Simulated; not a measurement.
# Cl10Li2I4, r2SCAN: a self-consistent calculation at fixed positions

Program: an electronic-structure code (development build), plane waves with its own PAW datasets. The cell is a known structure type with other elements put in, at an estimated volume. It was generated, and needn't be a real material.

## Input

Lengths are in Å, energies in eV and positions fractional. Keys for the starting density, mixing and convergence are left out.

```yaml
crystal:
  lattice:
    - [0.0, 6.884937, 0.0]
    - [8.08832, -3.442469, 0.0]
    - [0.730345, 0.0, -7.529845]
  atoms:
    - { symbol: Cl, position: [0.2891, 0.4392, 0.6852] }
    - { symbol: Cl, position: [0.8499, 0.5608, 0.8148] }
    - { symbol: Cl, position: [0.7109, 0.5608, 0.3148] }
    - { symbol: Cl, position: [0.1501, 0.4392, 0.1852] }
    - { symbol: Cl, position: [0.5312, 0.8172, 0.9267] }
    - { symbol: Cl, position: [0.714, 0.1828, 0.5733] }
    - { symbol: Cl, position: [0.4688, 0.1828, 0.0733] }
    - { symbol: Cl, position: [0.286, 0.8172, 0.4267] }
    - { symbol: Cl, position: [0.0682, 0.0, 0.75] }
    - { symbol: Cl, position: [0.9318, 0.0, 0.25] }
    - { symbol: Li, position: [0.5, 0.5, 0.0] }
    - { symbol: Li, position: [0.0, 0.5, 0.5] }
    - { symbol: I, position: [0.66897, 0.79288, 0.56761] }
    - { symbol: I, position: [0.87609, 0.20712, 0.93239] }
    - { symbol: I, position: [0.33103, 0.20712, 0.43239] }
    - { symbol: I, position: [0.12391, 0.79288, 0.06761] }
kpoints:
  mp_grid: { grid: [3, 3, 3], shift: [0.0, 0.0, 0.0] }
magnetization:
  spin_polarized: false
scf:
  occupations: { method: cold, width: 0.0839 }
  lower_state_search: "off"
hamiltonian:
  pseudopotentials: { kind: paw }
  xc: r2scan
basis:
  ecutwfc: 500
```

## Result

- Free energy: -41361.7850 eV per cell, -2585.1116 eV per atom (its zero depends on the PAW datasets)
- Energy extrapolated to zero smearing: -41361.7868 eV per cell
- Valence electrons: 144
- k-points at the start of the run: 10
- Spin: not polarised

Electrons near each atom are the smooth valence density's integral over a sphere (radii in Å: Cl 1.28, Li 1.40, I 1.40). The spheres may overlap, only waves up to 11 Å⁻¹ are summed, and the values aren't ionic charges.

| Atom | Electrons |
|---|---|
| Cl 1 | 6.11 |
| Cl 2 | 6.11 |
| Cl 3 | 6.11 |
| Cl 4 | 6.11 |
| Cl 5 | 6.07 |
| Cl 6 | 6.07 |
| Cl 7 | 6.07 |
| Cl 8 | 6.07 |
| Cl 9 | 6.04 |
| Cl 10 | 6.04 |
| Li 11 | 2.41 |
| Li 12 | 2.41 |
| I 13 | 14.73 |
| I 14 | 14.73 |
| I 15 | 14.73 |
| I 16 | 14.73 |

Long-wave Fourier components of the smooth valence density, as its integral over the cell times exp(-iG·r), in electrons:

| h k l | d, Å | Re | Im |
|---|---|---|---|
| 0 1 0 | 8.050 | 10.6 | 0.00 |
| 1 0 0 | 6.330 | 7.12 | 0.00 |
| 1 -1 0 | 6.330 | 7.12 | 0.00 |
| 1 0 1 | 4.939 | 4.19 | 0.00 |
| 1 -1 -1 | 4.939 | -4.19 | 0.00 |
| 1 0 -1 | 4.757 | 37.6 | 0.00 |
| 1 -1 1 | 4.757 | -37.6 | 0.00 |
| 1 1 0 | 4.233 | -1.35 | 0.00 |
| 1 -2 0 | 4.233 | -1.35 | 0.00 |
| 0 2 0 | 4.025 | -27.0 | 0.00 |
| 1 1 1 | 3.816 | 37.8 | 0.00 |
| 1 -2 -1 | 3.816 | -37.8 | 0.00 |
| 0 0 2 | 3.765 | 24.5 | 0.00 |
| 1 1 -1 | 3.575 | 21.3 | 0.00 |

This state isn't known to be the ground state.
